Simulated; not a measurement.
# Fe2Al4O8, r2SCAN: a self-consistent calculation at fixed positions

Program: an electronic-structure code (development build), plane waves with its own PAW datasets. The cell matches entry 9000939 of the Crystallography Open Database, at 1.022 times its volume per atom.

## Input

Lengths are in Å, energies in eV and positions fractional. Keys for the starting density, mixing and convergence are left out.

```yaml
crystal:
  lattice:
    - [0.0, 4.10745598, 4.10745598]
    - [4.10745598, 0.0, 4.10745598]
    - [4.10745598, 4.10745598, 0.0]
  atoms:
    - { symbol: Fe, position: [0.125, 0.125, 0.125] }
    - { symbol: Fe, position: [0.875, 0.875, 0.875] }
    - { symbol: Al, position: [0.5, 0.5, 0.5] }
    - { symbol: Al, position: [0.0, 0.5, 0.5] }
    - { symbol: Al, position: [0.5, 0.5, 0.0] }
    - { symbol: Al, position: [0.5, 0.0, 0.5] }
    - { symbol: O, position: [0.2633, 0.2633, 0.2633] }
    - { symbol: O, position: [0.2899, 0.7367, 0.7367] }
    - { symbol: O, position: [0.2633, 0.2633, 0.7101] }
    - { symbol: O, position: [0.7367, 0.2899, 0.7367] }
    - { symbol: O, position: [0.7101, 0.2633, 0.2633] }
    - { symbol: O, position: [0.7367, 0.7367, 0.7367] }
    - { symbol: O, position: [0.2633, 0.7101, 0.2633] }
    - { symbol: O, position: [0.7367, 0.7367, 0.2899] }
kpoints:
  mp_grid: { grid: [4, 4, 4], shift: [0.0, 0.0, 0.0] }
magnetization:
  spin_polarized: false
scf:
  occupations: { method: gaussian, width: 0.0131 }
  lower_state_search: "off"
hamiltonian:
  pseudopotentials: { kind: paw }
  xc: r2scan
basis:
  ecutwfc: 500
```

## Result

- Free energy: -15693.1043 eV per cell, -1120.9360 eV per atom (its zero depends on the PAW datasets)
- Energy extrapolated to zero smearing: -15693.1034 eV per cell
- Valence electrons: 92
- k-points at the start of the run: 8
- Spin: not polarised

Electrons near each atom are the smooth valence density's integral over a sphere (radii in Å: Fe 1.40, Al 1.40, O 0.95). The spheres may overlap, only waves up to 11 Å⁻¹ are summed, and the values aren't ionic charges.

| Atom | Electrons |
|---|---|
| Fe 1 | 15.89 |
| Fe 2 | 15.89 |
| Al 3 | 3.44 |
| Al 4 | 3.44 |
| Al 5 | 3.44 |
| Al 6 | 3.44 |
| O 7 | 5.85 |
| O 8 | 5.85 |
| O 9 | 5.85 |
| O 10 | 5.85 |
| O 11 | 5.85 |
| O 12 | 5.85 |
| O 13 | 5.85 |
| O 14 | 5.85 |

Long-wave Fourier components of the smooth valence density, as its integral over the cell times exp(-iG·r), in electrons:

| h k l | d, Å | Re | Im |
|---|---|---|---|
| 0 0 1 | 4.743 | 11.1 | 0.00 |
| 0 1 0 | 4.743 | 11.1 | 0.00 |
| 1 0 0 | 4.743 | 11.1 | 0.00 |
| 1 1 1 | 4.743 | -11.1 | 0.00 |
| 0 1 -1 | 2.904 | 23.4 | 0.00 |
| 1 0 -1 | 2.904 | 23.4 | 0.00 |
| 1 1 2 | 2.904 | -23.4 | 0.00 |
| 1 2 1 | 2.904 | -23.4 | 0.00 |
| 1 -1 0 | 2.904 | 23.4 | 0.00 |
| 2 1 1 | 2.904 | -23.4 | 0.00 |
| 0 1 2 | 2.477 | -13.2 | 0.00 |
| 0 2 1 | 2.477 | -13.2 | 0.00 |
| 1 0 2 | 2.477 | -13.2 | 0.00 |
| 1 1 -1 | 2.477 | 13.2 | 0.00 |

This state isn't known to be the ground state.
